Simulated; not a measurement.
# O3PbTi, a composed functional: a self-consistent calculation at fixed positions

Program: an electronic-structure code (development build), plane waves with its own PAW datasets. The cell is strained, with displaced atoms. It was generated, and needn't be a real material.

## Input

Lengths are in Å, energies in eV and positions fractional. Keys for the starting density, mixing and convergence are left out.

```yaml
crystal:
  lattice:
    - [3.97776367, 0.01097368, 0.06483144]
    - [0.01097368, 3.97532767, -0.03998068]
    - [0.06866596, -0.04234538, 4.22296001]
  atoms:
    - { symbol: O, position: [0.49277263, 0.99710528, 0.6123828] }
    - { symbol: O, position: [0.00017998, 0.50741725, 0.60612605] }
    - { symbol: O, position: [0.51011211, 0.49129266, 0.12636482] }
    - { symbol: Pb, position: [0.00594617, 0.98328165, 0.99775556] }
    - { symbol: Ti, position: [0.50561811, 0.53048874, 0.52066267], spin: 1.0 }
kpoints:
  mp_grid: { grid: [3, 3, 3], shift: [0, 0, 0] }
magnetization:
  spin_polarized: true
scf:
  occupations: { method: gaussian, width: 0.0429 }
hamiltonian:
  pseudopotentials: { kind: paw }
  xc: { preset: r2scan0, exx: 0.171 }
basis:
  ecutwfc: 500
```

## Result

The hybrid ran on the mesh above. Its free energy and density were then corrected to a 5×5×4 mesh, by adding the change that an r2SCAN run showed between the two meshes.

- Free energy: -16131.9041 eV per cell, -3226.3808 eV per atom (its zero depends on the PAW datasets)
- Valence electrons: 44
- k-points at the start of the run: 14
- Spin: collinear, with every site's spin moment under 0.01 μB

Electrons near each atom are the smooth valence density's integral over a sphere (radii in Å: O 0.95, Pb 1.40, Ti 1.40). The spheres may overlap, only waves up to 11 Å⁻¹ are summed, and the values aren't ionic charges.

| Atom | Electrons |
|---|---|
| O 1 | 5.74 |
| O 2 | 5.73 |
| O 3 | 5.80 |
| Pb 4 | 11.76 |
| Ti 5 | 12.15 |

Long-wave Fourier components of the smooth valence density, as the integral over the cell of the density times exp(-iG·r), in electrons:

| h k l | d, Å | Re | Im |
|---|---|---|---|
| 0 0 1 | 4.221 | -3.53 | 4.16 |
| 1 0 0 | 3.976 | -4.29 | 0.05 |
| 0 1 0 | 3.975 | -4.20 | 2.67 |
| 1 0 1 | 2.942 | 11.3 | 2.10 |
| 0 1 -1 | 2.923 | 11.6 | -3.50 |
| 0 1 1 | 2.865 | 10.2 | 1.52 |
| 1 0 -1 | 2.848 | 10.4 | -2.34 |
| 1 1 0 | 2.820 | 9.19 | -1.19 |
| 1 -1 0 | 2.803 | 9.13 | -0.73 |
| 1 -1 1 | 2.376 | 8.09 | -8.50 |
| 1 1 1 | 2.354 | 8.58 | -4.96 |
| 1 1 -1 | 2.335 | 8.09 | 8.27 |
| 1 -1 -1 | 2.296 | 8.21 | 4.71 |
| 0 0 2 | 2.110 | 10.8 | -10.9 |

This state isn't known to be the ground state. A hybrid can settle in a wrong state on a partly filled d or f shell, so these values are doubtful.
